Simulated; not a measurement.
# Cu2Ni3Zn2P4, a composed functional: a self-consistent calculation at fixed positions

Program: an electronic-structure code (development build), plane waves with its own PAW datasets. The cell is a known structure type with other elements put in, at an estimated volume. It was generated, and needn't be a real material.

## Input

Lengths are in Å, energies in eV and positions fractional. Keys for the starting density, mixing and convergence are left out.

```yaml
crystal:
  lattice:
    - [3.692378, 0.0, 0.0]
    - [-1.846189, 3.197696, 0.0]
    - [0.0, 0.0, 13.367249]
  atoms:
    - { symbol: Cu, position: [0.3333, 0.6667, 0.1353] }
    - { symbol: Cu, position: [0.6667, 0.3333, 0.8647] }
    - { symbol: Ni, position: [0.0, 0.0, 0.0] }
    - { symbol: Zn, position: [0.3333, 0.6667, 0.5615] }
    - { symbol: Zn, position: [0.6667, 0.3333, 0.4385] }
    - { symbol: P, position: [0.3333, 0.6667, 0.8668] }
    - { symbol: P, position: [0.6667, 0.3333, 0.1332] }
    - { symbol: Ni, position: [0.0, 0.0, 0.2697] }
    - { symbol: Ni, position: [0.0, 0.0, 0.7303] }
    - { symbol: P, position: [0.3333, 0.6667, 0.3883] }
    - { symbol: P, position: [0.6667, 0.3333, 0.6117] }
kpoints:
  mp_grid: { grid: [6, 6, 2], shift: [0.0, 0.0, 0.5] }
magnetization:
  spin_polarized: false
scf:
  occupations: { method: fermi_dirac }
  lower_state_search: "off"
hamiltonian:
  pseudopotentials: { kind: paw }
  xc: { exchange: { slater: 0.48, pbe: 0.52 }, correlation: vwn5 }
basis:
  ecutwfc: 420
```

## Result

- Free energy: -40287.6913 eV per cell, -3662.5174 eV per atom (its zero depends on the PAW datasets)
- Energy extrapolated to zero smearing: -40287.5601 eV per cell
- Valence electrons: 136
- k-points at the start of the run: 21
- Spin: not polarised

Electrons near each atom are the smooth valence density's integral over a sphere (radii in Å: Cu 1.40, Ni 1.38, Zn 1.40, P 1.39). The spheres may overlap, only waves up to 11 Å⁻¹ are summed, and the values aren't ionic charges.

| Atom | Electrons |
|---|---|
| Cu 1 | 19.22 |
| Cu 2 | 19.22 |
| Ni 3 | 17.17 |
| Zn 4 | 12.00 |
| Zn 5 | 12.00 |
| P 6 | 4.95 |
| P 7 | 4.95 |
| Ni 8 | 17.25 |
| Ni 9 | 17.25 |
| P 10 | 4.95 |
| P 11 | 4.95 |

Long-wave Fourier components of the smooth valence density, as its integral over the cell times exp(-iG·r), in electrons:

| h k l | d, Å | Re | Im |
|---|---|---|---|
| 0 0 1 | 13.367 | 15.4 | 0.00 |
| 0 0 2 | 6.684 | -4.20 | 0.00 |
| 0 0 3 | 4.456 | -10.4 | 0.00 |
| 0 0 4 | 3.342 | 1.97 | 0.00 |
| 1 0 0 | 3.198 | 14.3 | 0.00 |
| 0 1 0 | 3.198 | 14.3 | 0.00 |
| 1 -1 0 | 3.198 | 14.3 | 0.00 |
| 0 1 1 | 3.110 | 22.2 | 0.00 |
| 0 1 -1 | 3.110 | -4.47 | 0.00 |
| 1 0 1 | 3.110 | -4.47 | 0.00 |
| 1 0 -1 | 3.110 | 22.2 | 0.00 |
| 1 -1 1 | 3.110 | 22.2 | 0.00 |
| 1 -1 -1 | 3.110 | -4.47 | 0.00 |
| 1 0 2 | 2.885 | -45.6 | 0.00 |

This state isn't known to be the ground state.
